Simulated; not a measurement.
# Ba2Cr2F8, a composed functional: a self-consistent calculation at fixed positions

Program: an electronic-structure code (development build), plane waves with its own PAW datasets. The cell is a known structure type with other elements put in, at an estimated volume. It was generated, and needn't be a real material.

## Input

Lengths are in Å, energies in eV and positions fractional. Keys for the starting density, mixing and convergence are left out.

```yaml
crystal:
  lattice:
    - [4.13770342, 0.0, 0.0]
    - [2.06885171, -7.16812592, 0.0]
    - [0.0, 0.0, -5.76290184]
  atoms:
    - { symbol: Ba, position: [0.85234, 0.29532, 0.53918] }
    - { symbol: Ba, position: [0.14766, 0.70468, 0.03918] }
    - { symbol: Cr, position: [0.41312, 0.17376, 0.0] }
    - { symbol: Cr, position: [0.58688, 0.82624, 0.5] }
    - { symbol: F, position: [0.3028, 0.3944, 0.7986] }
    - { symbol: F, position: [0.6972, 0.6056, 0.2986] }
    - { symbol: F, position: [0.3341, 0.3318, 0.2708] }
    - { symbol: F, position: [0.6659, 0.6682, 0.7708] }
    - { symbol: F, position: [0.4709, 0.0582, 0.6733] }
    - { symbol: F, position: [0.5291, 0.9418, 0.1733] }
    - { symbol: F, position: [0.9233, 0.1534, 0.9875] }
    - { symbol: F, position: [0.0767, 0.8466, 0.4875] }
kpoints:
  mp_grid: { grid: [5, 3, 3], shift: [0.0, 0.0, 0.5] }
magnetization:
  spin_polarized: false
scf:
  occupations: { method: fermi_dirac }
  lower_state_search: "off"
hamiltonian:
  pseudopotentials: { kind: paw }
  xc: { exchange: r2scan, correlation: pbe }
total_charge: -2
basis:
  ecutwfc: 500
```

## Result

- Free energy: -25159.8856 eV per cell, -2096.6571 eV per atom (its zero depends on the PAW datasets)
- Energy extrapolated to zero smearing: -25159.6588 eV per cell
- Valence electrons: 106
- k-points at the start of the run: 16
- Spin: not polarised

Electrons near each atom are the smooth valence density's integral over a sphere (radii in Å: Ba 1.40, Cr 1.40, F 0.96). The spheres may overlap, only waves up to 11 Å⁻¹ are summed, and the values aren't ionic charges.

| Atom | Electrons |
|---|---|
| Ba 1 | 7.47 |
| Ba 2 | 7.47 |
| Cr 3 | 14.18 |
| Cr 4 | 14.18 |
| F 5 | 6.83 |
| F 6 | 6.83 |
| F 7 | 6.83 |
| F 8 | 6.83 |
| F 9 | 6.84 |
| F 10 | 6.84 |
| F 11 | 6.80 |
| F 12 | 6.80 |

Long-wave Fourier components of the smooth valence density, as its integral over the cell times exp(-iG·r), in electrons:

| h k l | d, Å | Re | Im |
|---|---|---|---|
| 0 1 0 | 7.168 | 10.5 | 0.00 |
| 0 1 1 | 4.491 | 4.08 | -18.8 |
| 0 1 -1 | 4.491 | -4.08 | -18.8 |
| 1 0 0 | 3.975 | -24.1 | 0.00 |
| 1 1 0 | 3.975 | -24.1 | 0.00 |
| 0 2 0 | 3.584 | -18.4 | 0.00 |
| 1 0 1 | 3.272 | 0.40 | -12.3 |
| 1 0 -1 | 3.272 | -0.40 | -12.3 |
| 1 1 1 | 3.272 | -0.40 | 12.3 |
| 1 1 -1 | 3.272 | 0.40 | 12.3 |
| 1 2 0 | 3.128 | 6.96 | 0.00 |
| 1 -1 0 | 3.128 | 6.96 | 0.00 |
| 0 2 1 | 3.043 | 5.64 | -24.4 |
| 0 2 -1 | 3.043 | -5.64 | -24.4 |

This state isn't known to be the ground state.
